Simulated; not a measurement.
# Se2, PBE: a self-consistent calculation at fixed positions

Program: an electronic-structure code (development build), plane waves with its own PAW datasets. The system is an isolated atom, molecule or cluster in a periodic box.

## Input

Lengths are in Å, energies in eV and positions fractional. Keys for the starting density, mixing and convergence are left out.

```yaml
crystal:
  lattice:
    - [8.46374, 0.0, 0.0]
    - [0.0, 10.217745, 0.0]
    - [0.0, 0.0, 13.463211]
  atoms:
    - { symbol: Se, position: [0.3087, 0.02126, 0.559892] }
    - { symbol: Se, position: [0.305553, 0.208848, 0.723912] }
kpoints:
  mp_grid: { grid: [1, 1, 1], shift: [0.0, 0.0, 0.0] }
magnetization:
  spin_polarized: false
scf:
  occupations: { method: fermi_dirac, width: 0.0474 }
  lower_state_search: "off"
hamiltonian:
  pseudopotentials: { kind: paw }
  xc: pbe
basis:
  ecutwfc: 420
```

## Result

- Free energy: -10934.4692 eV per cell, -5467.2346 eV per atom (its zero depends on the PAW datasets)
- Energy extrapolated to zero smearing: -10934.4035 eV per cell
- Valence electrons: 32
- k-points at the start of the run: 1
- Spin: not polarised

Electrons near each atom are the smooth valence density's integral over a sphere (radii in Å: Se 1.40). The spheres may overlap, only waves up to 11 Å⁻¹ are summed, and the values aren't ionic charges.

| Atom | Electrons |
|---|---|
| Se 1 | 14.46 |
| Se 2 | 14.46 |

Long-wave Fourier components of the smooth valence density, as its integral over the cell times exp(-iG·r), in electrons:

| h k l | d, Å | Re | Im |
|---|---|---|---|
| 0 0 1 | 13.463 | -17.1 | 21.2 |
| 0 1 0 | 10.218 | 19.2 | -16.9 |
| 1 0 0 | 8.464 | -10.6 | -28.2 |
| 0 1 1 | 8.139 | 0.60 | 13.6 |
| 0 1 -1 | 8.139 | -29.4 | -5.01 |
| 1 0 1 | 7.165 | 24.4 | 8.11 |
| 1 0 -1 | 7.165 | -12.9 | 21.9 |
| 0 0 2 | 6.732 | -3.18 | -14.8 |
| 1 1 0 | 6.518 | -21.4 | -11.4 |
| 1 -1 0 | 6.518 | 8.52 | -22.4 |
| 1 1 1 | 5.867 | 12.1 | -5.13 |
| 1 1 -1 | 5.867 | 5.33 | 27.7 |
| 1 -1 1 | 5.867 | 14.2 | 24.3 |
| 1 -1 -1 | 5.867 | -12.0 | 3.91 |

This state isn't known to be the ground state.
